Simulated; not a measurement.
# Li3Zn2Sn2Se8, r2SCAN: a self-consistent calculation at fixed positions

Program: an electronic-structure code (development build), plane waves with its own PAW datasets. The cell is a crystal's, with a point defect. It was generated, and needn't be a real material.

## Input

Lengths are in Å, energies in eV and positions fractional. Keys for the starting density, mixing and convergence are left out.

```yaml
crystal:
  lattice:
    - [6.688209, -0.005606, -0.002949]
    - [-0.005896, 7.036783, 0.002124]
    - [-0.010935, 0.00252, 8.327556]
  atoms:
    - { symbol: Li, position: [0.33597, 0.158406, 0.352472] }
    - { symbol: Li, position: [0.867946, 0.832216, 0.881394] }
    - { symbol: Li, position: [0.365241, 0.639971, 0.076286] }
    - { symbol: Zn, position: [0.321456, 0.658101, 0.630398] }
    - { symbol: Zn, position: [0.846068, 0.306125, 0.124646] }
    - { symbol: Sn, position: [0.837317, 0.868601, 0.353755] }
    - { symbol: Sn, position: [0.419936, 0.144673, 0.861414] }
    - { symbol: Se, position: [0.46191, 0.80658, 0.363348] }
    - { symbol: Se, position: [0.982614, 0.220521, 0.867592] }
    - { symbol: Se, position: [0.490356, 0.385755, 0.62669] }
    - { symbol: Se, position: [0.975596, 0.673513, 0.125169] }
    - { symbol: Se, position: [0.497584, 0.874134, 0.834033] }
    - { symbol: Se, position: [0.002636, 0.196054, 0.3253] }
    - { symbol: Se, position: [0.018129, 0.653509, 0.600261] }
    - { symbol: Se, position: [0.508624, 0.367007, 0.119506] }
kpoints:
  mp_grid: { grid: [3, 3, 2], shift: [0.0, 0.0, 0.0] }
magnetization:
  spin_polarized: false
scf:
  occupations: { method: fermi_dirac }
  lower_state_search: "off"
hamiltonian:
  pseudopotentials: { kind: paw }
  xc: r2scan
basis:
  ecutwfc: 500
```

## Result

- Free energy: -63174.6436 eV per cell, -4211.6429 eV per atom (its zero depends on the PAW datasets)
- Energy extrapolated to zero smearing: -63174.5378 eV per cell
- Valence electrons: 189
- k-points at the start of the run: 10
- Spin: not polarised

Electrons near each atom are the smooth valence density's integral over a sphere (radii in Å: Li 1.40, Zn 1.40, Sn 1.40, Se 1.40). The spheres may overlap, only waves up to 11 Å⁻¹ are summed, and the values aren't ionic charges.

| Atom | Electrons |
|---|---|
| Li 1 | 2.77 |
| Li 2 | 2.65 |
| Li 3 | 2.88 |
| Zn 4 | 11.84 |
| Zn 5 | 11.70 |
| Sn 6 | 12.19 |
| Sn 7 | 12.68 |
| Se 8 | 15.04 |
| Se 9 | 14.90 |
| Se 10 | 15.08 |
| Se 11 | 15.09 |
| Se 12 | 15.73 |
| Se 13 | 15.25 |
| Se 14 | 15.20 |
| Se 15 | 15.15 |

Long-wave Fourier components of the smooth valence density, as its integral over the cell times exp(-iG·r), in electrons:

| h k l | d, Å | Re | Im |
|---|---|---|---|
| 0 0 1 | 8.328 | 3.45 | -3.65 |
| 0 1 0 | 7.037 | -6.17 | 0.69 |
| 1 0 0 | 6.688 | -3.86 | -0.41 |
| 0 1 1 | 5.376 | 3.03 | -28.5 |
| 0 1 -1 | 5.373 | 4.40 | -27.2 |
| 1 0 -1 | 5.219 | -20.0 | 33.9 |
| 1 0 1 | 5.210 | 21.6 | -11.5 |
| 1 -1 0 | 4.852 | -8.86 | 7.31 |
| 1 1 0 | 4.844 | 4.44 | 2.49 |
| 1 -1 -1 | 4.195 | -9.94 | 0.57 |
| 1 -1 1 | 4.189 | -6.02 | -22.3 |
| 1 1 -1 | 4.189 | -0.86 | -2.02 |
| 1 1 1 | 4.185 | -13.6 | -15.8 |
| 0 0 2 | 4.164 | -16.6 | -1.12 |

This state isn't known to be the ground state.
